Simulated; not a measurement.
# Na4O8Ni2, r2SCAN: a self-consistent calculation at fixed positions

Program: an electronic-structure code (development build), plane waves with its own PAW datasets. The cell is a known structure type with other elements put in, at an estimated volume. It was generated, and needn't be a real material.

## Input

Lengths are in Å, energies in eV and positions fractional. Keys for the starting density, mixing and convergence are left out.

```yaml
crystal:
  lattice:
    - [2.87432937, 4.53606633, 0.0]
    - [2.87432937, -4.53606633, 0.0]
    - [0.0, 0.0, -7.00685167]
  atoms:
    - { symbol: Na, position: [0.1882, 0.8118, 0.75] }
    - { symbol: Na, position: [0.8118, 0.1882, 0.25] }
    - { symbol: O, position: [0.72758, 0.81244, 0.75] }
    - { symbol: O, position: [0.27242, 0.18756, 0.25] }
    - { symbol: O, position: [0.81244, 0.72758, 0.25] }
    - { symbol: O, position: [0.18756, 0.27242, 0.75] }
    - { symbol: O, position: [0.24929, 0.75071, 0.43598] }
    - { symbol: O, position: [0.75071, 0.24929, 0.93598] }
    - { symbol: O, position: [0.75071, 0.24929, 0.56402] }
    - { symbol: O, position: [0.24929, 0.75071, 0.06402] }
    - { symbol: Na, position: [0.5, 0.5, 0.0] }
    - { symbol: Na, position: [0.5, 0.5, 0.5] }
    - { symbol: Ni, position: [0.85361, 0.14639, 0.75] }
    - { symbol: Ni, position: [0.14639, 0.85361, 0.25] }
kpoints:
  mp_grid: { grid: [4, 4, 3], shift: [0.0, 0.0, 0.0] }
magnetization:
  spin_polarized: false
scf:
  occupations: { method: fermi_dirac, width: 0.0141 }
  lower_state_search: "off"
hamiltonian:
  pseudopotentials: { kind: paw }
  xc: r2scan
basis:
  ecutwfc: 500
```

## Result

- Free energy: -22184.3727 eV per cell, -1584.5980 eV per atom (its zero depends on the PAW datasets)
- Energy extrapolated to zero smearing: -22184.3727 eV per cell
- Valence electrons: 120
- k-points at the start of the run: 14
- Spin: not polarised

Electrons near each atom are the smooth valence density's integral over a sphere (radii in Å: Na 1.40, O 0.95, Ni 1.38). The spheres may overlap, only waves up to 11 Å⁻¹ are summed, and the values aren't ionic charges.

| Atom | Electrons |
|---|---|
| Na 1 | 8.34 |
| Na 2 | 8.34 |
| O 3 | 5.69 |
| O 4 | 5.69 |
| O 5 | 5.69 |
| O 6 | 5.69 |
| O 7 | 5.69 |
| O 8 | 5.69 |
| O 9 | 5.69 |
| O 10 | 5.69 |
| Na 11 | 8.42 |
| Na 12 | 8.42 |
| Ni 13 | 21.05 |
| Ni 14 | 21.05 |

Long-wave Fourier components of the smooth valence density, as its integral over the cell times exp(-iG·r), in electrons:

| h k l | d, Å | Re | Im |
|---|---|---|---|
| 0 1 0 | 4.856 | 12.0 | 0.00 |
| 1 0 0 | 4.856 | 12.0 | 0.00 |
| 1 -1 0 | 4.536 | -6.68 | 0.00 |
| 0 1 1 | 3.991 | 18.6 | 0.00 |
| 0 1 -1 | 3.991 | -18.6 | 0.00 |
| 1 0 1 | 3.991 | -18.6 | 0.00 |
| 1 0 -1 | 3.991 | 18.6 | 0.00 |
| 1 -1 1 | 3.808 | -28.2 | 0.00 |
| 1 -1 -1 | 3.808 | 28.2 | 0.00 |
| 0 0 2 | 3.503 | -34.0 | 0.00 |
| 1 1 0 | 2.874 | 52.4 | 0.00 |
| 0 1 2 | 2.841 | -35.6 | 0.00 |
| 0 1 -2 | 2.841 | -35.6 | 0.00 |
| 1 0 2 | 2.841 | -35.6 | 0.00 |

This state isn't known to be the ground state.
